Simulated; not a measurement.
# SnNbRh, a composed functional: a self-consistent calculation at fixed positions

Program: an electronic-structure code (development build), plane waves with its own PAW datasets. The cell is strained, with displaced atoms. It was generated, and needn't be a real material.

## Input

Lengths are in Å, energies in eV and positions fractional. Keys for the starting density, mixing and convergence are left out.

```yaml
crystal:
  lattice:
    - [0.062414, 3.162601, 3.043178]
    - [3.11664, 0.100949, 3.004643]
    - [3.108404, 3.11583, 0.109185]
  atoms:
    - { symbol: Sn, position: [0.264585, 0.234955, 0.253078] }
    - { symbol: Nb, position: [0.010344, 0.016133, 0.968203], spin: 1.0 }
    - { symbol: Rh, position: [0.518476, 0.496042, 0.481495], spin: 1.0 }
kpoints:
  mp_grid: { grid: [3, 3, 3], shift: [0, 0, 0] }
magnetization:
  spin_polarized: true
scf:
  occupations: { method: fermi_dirac, width: 0.063 }
hamiltonian:
  pseudopotentials: { kind: paw }
  xc:
    exchange: pbe
    correlation: pbe
    exx: { coeff: 0.367, omega: 0.27 }
basis:
  ecutwfc: 420
```

## Result

The hybrid ran on the mesh above. Its free energy and density were then corrected to a 5×5×5 mesh, by adding the change that a PBE run showed between the two meshes.

- Free energy: -16990.0599 eV per cell, -5663.3533 eV per atom (its zero depends on the PAW datasets)
- Valence electrons: 44
- k-points at the start of the run: 14
- Spin: collinear
- Total spin moment of the cell: about 0.2 μB

Electrons near each atom are the smooth valence density's integral over a sphere (radii in Å: Sn 1.40, Nb 1.40, Rh 1.40). The spheres may overlap, only waves up to 11 Å⁻¹ are summed, and the values aren't ionic charges. The spin moments are the program's own, from other spheres that don't overlap.

| Atom | Electrons | Spin moment, μB |
|---|---|---|
| Sn 1 | 12.95 | 0.00 |
| Nb 2 | 11.29 | 0.18 |
| Rh 3 | 16.45 | 0.00 |

Long-wave Fourier components of the smooth valence density, as the integral over the cell of the density times exp(-iG·r), in electrons:

| h k l | d, Å | Re | Im |
|---|---|---|---|
| 1 1 1 | 3.621 | -4.15 | 9.39 |
| 1 0 0 | 3.525 | -5.07 | -8.29 |
| 0 1 0 | 3.465 | -3.43 | -10.2 |
| 0 0 1 | 3.450 | -4.57 | -8.92 |
| 1 0 1 | 3.086 | 9.47 | 1.88 |
| 0 1 1 | 3.080 | 9.34 | 1.61 |
| 1 1 0 | 2.966 | 8.96 | -2.09 |
| 1 1 2 | 2.198 | 17.7 | 1.85 |
| 2 1 1 | 2.192 | 17.8 | -1.47 |
| 1 -1 0 | 2.162 | 17.3 | -1.95 |
| 1 2 1 | 2.161 | 17.5 | 0.51 |
| 1 0 -1 | 2.113 | 16.4 | -3.10 |
| 0 1 -1 | 2.088 | 16.3 | -1.20 |
| 2 1 2 | 1.892 | -3.41 | -4.33 |

This state isn't known to be the ground state. The atoms' spin moments are those before the correction to the finer mesh.
